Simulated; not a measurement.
# CeIn5Co, PBE: a self-consistent calculation at fixed positions

Program: an electronic-structure code (development build), plane waves with its own PAW datasets. The cell is strained, with displaced atoms. It was generated, and needn't be a real material.

## Input

Lengths are in Å, energies in eV and positions fractional. Keys for the starting density, mixing and convergence are left out.

```yaml
crystal:
  lattice:
    - [4.595198, -0.017103, -0.049254]
    - [-0.017103, 4.502117, -0.043683]
    - [-0.080717, -0.071587, 7.52937]
  atoms:
    - { symbol: Ce, position: [0.971493, 0.013074, 0.997522] }
    - { symbol: In, position: [0.980625, 0.497544, 0.308598] }
    - { symbol: In, position: [0.500417, 0.995818, 0.310778] }
    - { symbol: In, position: [0.960892, 0.487765, 0.699012] }
    - { symbol: In, position: [0.513915, 0.996804, 0.689557] }
    - { symbol: Co, position: [0.988384, 0.012711, 0.500671] }
    - { symbol: In, position: [0.512599, 0.50563, 0.990791] }
kpoints:
  mp_grid: { grid: [4, 4, 3], shift: [0.0, 0.0, 0.5] }
magnetization:
  spin_polarized: false
scf:
  occupations: { method: fermi_dirac }
  lower_state_search: "off"
hamiltonian:
  pseudopotentials: { kind: paw }
  xc: pbe
basis:
  ecutwfc: 420
```

## Result

- Free energy: -39692.3778 eV per cell, -5670.3397 eV per atom (its zero depends on the PAW datasets)
- Energy extrapolated to zero smearing: -39692.2559 eV per cell
- Valence electrons: 94
- k-points at the start of the run: 26
- Spin: not polarised

Electrons near each atom are the smooth valence density's integral over a sphere (radii in Å: Ce 1.40, In 1.40, Co 1.39). The spheres may overlap, only waves up to 11 Å⁻¹ are summed, and the values aren't ionic charges.

| Atom | Electrons |
|---|---|
| Ce 1 | 9.44 |
| In 2 | 11.56 |
| In 3 | 11.55 |
| In 4 | 11.59 |
| In 5 | 11.58 |
| Co 6 | 16.67 |
| In 7 | 11.56 |

Long-wave Fourier components of the smooth valence density, as its integral over the cell times exp(-iG·r), in electrons:

| h k l | d, Å | Re | Im |
|---|---|---|---|
| 0 0 1 | 7.527 | -10.9 | 1.10 |
| 1 0 0 | 4.594 | 12.1 | 7.82 |
| 0 1 0 | 4.501 | 12.5 | -1.92 |
| 1 0 -1 | 3.960 | -14.3 | -0.12 |
| 0 1 -1 | 3.897 | -18.0 | 1.51 |
| 1 0 1 | 3.885 | -18.0 | -0.91 |
| 0 1 1 | 3.831 | -16.8 | 0.56 |
| 0 0 2 | 3.764 | 2.43 | 1.81 |
| 1 -1 0 | 3.228 | -6.12 | 1.89 |
| 1 1 0 | 3.203 | -5.52 | -3.77 |
| 1 1 -1 | 2.978 | 9.03 | -0.08 |
| 1 -1 -1 | 2.968 | 9.92 | -1.33 |
| 1 -1 1 | 2.965 | 9.70 | -0.28 |
| 1 0 -2 | 2.943 | 8.04 | -0.09 |

This state isn't known to be the ground state.
